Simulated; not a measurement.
# Tl2Np6, PBE +U: a self-consistent calculation at fixed positions

Program: an electronic-structure code (development build), plane waves with its own PAW datasets. The cell matches entry 1522519 of the Crystallography Open Database, at 1.028 times its volume per atom.

## Input

Lengths are in Å, energies in eV and positions fractional. Keys for the starting density, mixing and convergence are left out.

```yaml
crystal:
  lattice:
    - [4.75629344, 4.75629344, 0.0]
    - [0.0, 4.75629344, 4.75629344]
    - [4.75629344, 0.0, 4.75629344]
  atoms:
    - { symbol: Tl, position: [0.0, 0.0, 0.0], spin: 0.0 }
    - { symbol: Tl, position: [0.5, 0.5, 0.5], spin: 0.0 }
    - { symbol: Np, position: [0.0, 0.5, 0.0], spin: 3.0 }
    - { symbol: Np, position: [0.5, 0.0, 0.5], spin: -3.0 }
    - { symbol: Np, position: [0.0, 0.0, 0.5], spin: 3.0 }
    - { symbol: Np, position: [0.5, 0.5, 0.0], spin: -3.0 }
    - { symbol: Np, position: [0.0, 0.5, 0.5], spin: 3.0 }
    - { symbol: Np, position: [0.5, 0.0, 0.0], spin: -3.0 }
kpoints:
  mp_grid: { grid: [4, 4, 4], shift: [0.0, 0.0, 0.0] }
magnetization:
  spin_polarized: true
scf:
  occupations: { method: fermi_dirac, width: 0.0344 }
hamiltonian:
  pseudopotentials: { kind: paw }
  xc: pbe
  hubbard:
    projectors: atomic
    sites: [{ species: Np, l: f, u: 3.54, j: 0.98 }]
basis:
  ecutwfc: 420
```

## Result

- Free energy: -110272.6364 eV per cell, -13784.0796 eV per atom (its zero depends on the PAW datasets)
- Energy extrapolated to zero smearing: -110272.6189 eV per cell
- Valence electrons: 116
- k-points at the start of the run: 36 (the crystal's symmetry wasn't imposed)
- Spin: collinear
- Total spin moment of the cell: about 0.0 μB

Electrons near each atom are the smooth valence density's integral over a sphere (radii in Å: Tl 1.40, Np 1.40). The spheres may overlap, only waves up to 11 Å⁻¹ are summed, and the values aren't ionic charges. The spin moments are the program's own, from other spheres that don't overlap.

| Atom | Electrons | Spin moment, μB |
|---|---|---|
| Tl 1 | 11.49 | 0.01 |
| Tl 2 | 11.49 | -0.01 |
| Np 3 | 12.21 | 3.97 |
| Np 4 | 12.21 | -3.97 |
| Np 5 | 12.21 | 3.97 |
| Np 6 | 12.21 | -3.97 |
| Np 7 | 12.21 | 3.97 |
| Np 8 | 12.21 | -3.97 |

Long-wave Fourier components of the smooth valence density, as the integral over the cell of the density times exp(-iG·r), in electrons:

| h k l | d, Å | Re | Im |
|---|---|---|---|
| 0 1 1 | 4.756 | -1.11 | 0.00 |
| 1 0 1 | 4.756 | -1.11 | 0.00 |
| 1 1 0 | 4.756 | -1.11 | 0.00 |
| 0 1 -1 | 3.363 | 0.46 | 0.00 |
| 1 0 -1 | 3.363 | 0.49 | 0.00 |
| 1 1 2 | 3.363 | 0.46 | 0.00 |
| 1 2 1 | 3.363 | 0.46 | 0.00 |
| 1 -1 0 | 3.363 | 0.49 | 0.00 |
| 2 1 1 | 3.363 | 0.49 | 0.00 |
| 0 0 2 | 2.746 | 46.7 | 0.00 |
| 0 2 0 | 2.746 | 46.7 | 0.00 |
| 2 0 0 | 2.746 | 46.6 | 0.00 |
| 2 2 2 | 2.746 | 46.7 | 0.00 |
| 0 2 2 | 2.378 | 36.5 | 0.00 |

A later search on this cell and these settings reached a state 2.0 meV per atom lower, so the state above isn't the ground state. An open f shell has many self-consistent states, and a run often ends in a higher one.
